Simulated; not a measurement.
# Fe, r2SCAN +U: a self-consistent calculation at fixed positions

Program: an electronic-structure code (development build), plane waves with its own PAW datasets. The cell is a known structure type with other elements put in, then strained and with its atoms displaced. It was generated, and needn't be a real material.

## Input

Lengths are in Å, energies in eV and positions fractional. Keys for the starting density, mixing and convergence are left out.

```yaml
crystal:
  lattice:
    - [-0.006729, 1.834097, 1.854035]
    - [1.845451, 0.001824, 1.845482]
    - [1.850953, 1.831045, -0.003678]
  atoms:
    - { symbol: Fe, position: [0.986693, 0.95847, 0.042874] }
kpoints:
  mp_grid: { grid: [8, 8, 8], shift: [0.0, 0.0, 0.5] }
magnetization:
  spin_polarized: true
scf:
  occupations: { method: fermi_dirac }
hamiltonian:
  pseudopotentials: { kind: paw }
  xc: r2scan
  hubbard:
    projectors: all-electron-ortho-atomic
    sites: [{ species: Fe, l: d, u: 2.03, j: 0.61 }]
basis:
  ecutwfc: 500
```

## Result

- Free energy: -4484.9503 eV per cell, -4484.9503 eV per atom (its zero depends on the PAW datasets)
- Energy extrapolated to zero smearing: -4484.9372 eV per cell
- Valence electrons: 16
- k-points at the start of the run: 256
- Spin: collinear
- Total spin moment of the cell: about 3.0 μB

Electrons near each atom are the smooth valence density's integral over a sphere (radii in Å: Fe 1.40). The spheres may overlap, only waves up to 11 Å⁻¹ are summed, and the values aren't ionic charges. The spin moments are the program's own, from other spheres that don't overlap.

| Atom | Electrons | Spin moment, μB |
|---|---|---|
| Fe 1 | 15.72 | 3.09 |

Eigenvalues of the Hubbard occupation matrices (spin up; spin down):

- Fe 1 3d: 0.98 0.98 0.98 0.99 0.99; 0.22 0.24 0.41 0.42 0.47

Long-wave Fourier components of the smooth valence density, as its integral over the cell times exp(-iG·r), in electrons:

| h k l | d, Å | Re | Im |
|---|---|---|---|
| 1 0 0 | 2.137 | 8.85 | 0.74 |
| 0 0 1 | 2.133 | 8.54 | -2.36 |
| 1 1 1 | 2.127 | 8.82 | 0.66 |
| 0 1 0 | 2.124 | 8.53 | 2.28 |
| 1 1 0 | 1.852 | 7.27 | 2.61 |
| 0 1 1 | 1.851 | 7.72 | -0.07 |
| 1 0 1 | 1.832 | 7.49 | -1.41 |
| 1 0 -1 | 1.314 | 4.51 | 1.66 |
| 1 2 1 | 1.305 | 4.50 | 1.57 |
| 2 1 1 | 1.304 | 4.70 | 0.75 |
| 1 -1 0 | 1.303 | 4.67 | -0.84 |
| 1 1 2 | 1.302 | 4.65 | -0.92 |
| 0 1 -1 | 1.300 | 4.08 | 2.39 |
| 2 1 0 | 1.118 | 3.06 | 1.40 |

This state isn't known to be the ground state.
